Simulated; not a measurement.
# Ni2O8Mn3, PBE +U: a self-consistent calculation at fixed positions

Program: an electronic-structure code (development build), plane waves with its own PAW datasets. The cell is a known structure type with other elements put in, then strained and with its atoms displaced. It was generated, and needn't be a real material.

## Input

Lengths are in Å, energies in eV and positions fractional. Keys for the starting density, mixing and convergence are left out.

```yaml
crystal:
  lattice:
    - [4.832318, 2.804604, 0.002366]
    - [4.837107, -2.812843, 0.002278]
    - [1.128899, -0.001038, -4.769748]
  atoms:
    - { symbol: Ni, position: [0.273927, 0.283991, 0.572537] }
    - { symbol: Ni, position: [0.715075, 0.715818, 0.432828] }
    - { symbol: O, position: [0.349512, 0.89646, 0.630615] }
    - { symbol: O, position: [0.102883, 0.660082, 0.373129] }
    - { symbol: O, position: [0.646056, 0.115401, 0.363025] }
    - { symbol: O, position: [0.886761, 0.350895, 0.623031] }
    - { symbol: O, position: [0.088949, 0.107353, 0.143339] }
    - { symbol: O, position: [0.893554, 0.896044, 0.869224] }
    - { symbol: O, position: [0.39532, 0.409889, 0.894555] }
    - { symbol: O, position: [0.610836, 0.611907, 0.102521] }
    - { symbol: Mn, position: [0.253242, 0.740562, 0.997881] }
    - { symbol: Mn, position: [0.734514, 0.266847, 0.987808] }
    - { symbol: Mn, position: [0.988374, 0.009074, 0.500491] }
kpoints:
  mp_grid: { grid: [4, 4, 4], shift: [0.0, 0.5, 0.0] }
magnetization:
  spin_polarized: true
scf:
  occupations: { method: fermi_dirac }
hamiltonian:
  pseudopotentials: { kind: paw }
  xc: pbe
  hubbard:
    projectors: all-electron-ortho-atomic
    sites:
      - { species: Mn, l: d, u_eff: 4.93 }
      - { species: Ni, l: d, u_eff: 4.94 }
basis:
  ecutwfc: 420
```

## Result

- Free energy: -27900.9103 eV per cell, -2146.2239 eV per atom (its zero depends on the PAW datasets)
- Energy extrapolated to zero smearing: -27900.9097 eV per cell
- Valence electrons: 129
- k-points at the start of the run: 32
- Spin: collinear
- Total spin moment of the cell: about 5.0 μB

Electrons near each atom are the smooth valence density's integral over a sphere (radii in Å: Ni 1.38, O 0.95, Mn 1.40). The spheres may overlap, only waves up to 11 Å⁻¹ are summed, and the values aren't ionic charges. The spin moments are the program's own, from other spheres that don't overlap.

| Atom | Electrons | Spin moment, μB |
|---|---|---|
| Ni 1 | 17.73 | -1.65 |
| Ni 2 | 17.84 | -1.63 |
| O 3 | 5.76 | -0.18 |
| O 4 | 5.77 | -0.16 |
| O 5 | 5.75 | -0.17 |
| O 6 | 5.81 | -0.14 |
| O 7 | 5.75 | -0.09 |
| O 8 | 5.73 | -0.09 |
| O 9 | 5.81 | -0.03 |
| O 10 | 5.69 | -0.10 |
| Mn 11 | 15.89 | 2.60 |
| Mn 12 | 15.95 | 2.60 |
| Mn 13 | 16.01 | 2.65 |

Long-wave Fourier components of the smooth valence density, as its integral over the cell times exp(-iG·r), in electrons:

| h k l | d, Å | Re | Im |
|---|---|---|---|
| 0 1 0 | 4.827 | 5.77 | -0.24 |
| 1 0 0 | 4.820 | 7.51 | 1.50 |
| 0 0 1 | 4.770 | -15.1 | 1.17 |
| 1 1 0 | 4.705 | 15.6 | -0.58 |
| 1 1 1 | 3.817 | 35.5 | 1.89 |
| 0 1 1 | 3.613 | 2.93 | 0.46 |
| 1 0 1 | 3.610 | 2.36 | -0.71 |
| 0 1 -1 | 3.209 | -21.3 | 1.69 |
| 1 0 -1 | 3.207 | -21.2 | -0.05 |
| 1 1 -1 | 3.021 | 38.3 | 0.98 |
| 1 -1 0 | 2.809 | 17.1 | 0.97 |
| 1 2 0 | 2.741 | 20.7 | -0.52 |
| 2 1 0 | 2.737 | 22.6 | 1.42 |
| 1 2 1 | 2.614 | -30.3 | -1.12 |

This state isn't known to be the ground state.
